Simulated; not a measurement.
# Hf4Zn8, a composed functional: a self-consistent calculation at fixed positions

Program: an electronic-structure code (development build), plane waves with its own PAW datasets. The cell is strained, with displaced atoms. It was generated, and needn't be a real material.

## Input

Lengths are in Å, energies in eV and positions fractional. Keys for the starting density, mixing and convergence are left out.

```yaml
crystal:
  lattice:
    - [-3.718796, 7.26411, 3.446963]
    - [3.666357, -0.077451, 3.549426]
    - [3.620097, 3.598301, -0.031191]
  atoms:
    - { symbol: Hf, position: [0.996779, 0.999945, 0.005004] }
    - { symbol: Hf, position: [0.499912, 0.494894, 0.001901] }
    - { symbol: Hf, position: [0.124704, 0.384583, 0.246198] }
    - { symbol: Hf, position: [0.623931, 0.870572, 0.251367] }
    - { symbol: Zn, position: [0.314483, 0.950869, 0.61533] }
    - { symbol: Zn, position: [0.811068, 0.427425, 0.634823] }
    - { symbol: Zn, position: [0.061464, 0.693748, 0.617857] }
    - { symbol: Zn, position: [0.566512, 0.17736, 0.630556] }
    - { symbol: Zn, position: [0.309119, 0.929638, 0.130318] }
    - { symbol: Zn, position: [0.808077, 0.433235, 0.126663] }
    - { symbol: Zn, position: [0.30919, 0.444294, 0.621447] }
    - { symbol: Zn, position: [0.812736, 0.932144, 0.623048] }
kpoints:
  mp_grid: { grid: [2, 4, 4], shift: [0.0, 0.5, 0.0] }
magnetization:
  spin_polarized: false
scf:
  occupations: { method: gaussian, width: 0.0398 }
  lower_state_search: "off"
hamiltonian:
  pseudopotentials: { kind: paw }
  xc: { exchange: slater, correlation: lyp }
basis:
  ecutwfc: 420
```

## Result

- Free energy: -87234.9863 eV per cell, -7269.5822 eV per atom (its zero depends on the PAW datasets)
- Energy extrapolated to zero smearing: -87234.9784 eV per cell
- Valence electrons: 200
- k-points at the start of the run: 16
- Spin: not polarised

Electrons near each atom are the smooth valence density's integral over a sphere (radii in Å: Hf 1.40, Zn 1.40). The spheres may overlap, only waves up to 11 Å⁻¹ are summed, and the values aren't ionic charges.

| Atom | Electrons |
|---|---|
| Hf 1 | 23.99 |
| Hf 2 | 23.99 |
| Hf 3 | 23.99 |
| Hf 4 | 24.00 |
| Zn 5 | 11.68 |
| Zn 6 | 11.70 |
| Zn 7 | 11.69 |
| Zn 8 | 11.68 |
| Zn 9 | 11.69 |
| Zn 10 | 11.69 |
| Zn 11 | 11.67 |
| Zn 12 | 11.70 |

Long-wave Fourier components of the smooth valence density, as its integral over the cell times exp(-iG·r), in electrons:

| h k l | d, Å | Re | Im |
|---|---|---|---|
| 1 0 0 | 8.308 | -0.01 | 0.76 |
| 1 0 1 | 4.376 | -1.25 | 0.68 |
| 0 1 1 | 4.367 | 0.47 | -0.57 |
| 0 1 0 | 4.330 | -0.16 | 0.61 |
| 1 -1 0 | 4.234 | 12.3 | 14.1 |
| 0 0 1 | 4.164 | 13.3 | -15.2 |
| 2 0 0 | 4.154 | 12.8 | -13.9 |
| 1 1 1 | 4.115 | 14.9 | 12.6 |
| 1 -1 -1 | 3.656 | 0.41 | 0.10 |
| 2 0 1 | 3.633 | 0.36 | -0.70 |
| 1 1 0 | 3.539 | 0.82 | 1.61 |
| 2 -1 0 | 3.386 | -0.12 | 1.14 |
| 1 0 -1 | 3.295 | 1.52 | 1.15 |
| 2 1 1 | 3.251 | 0.70 | -1.49 |

This state isn't known to be the ground state.
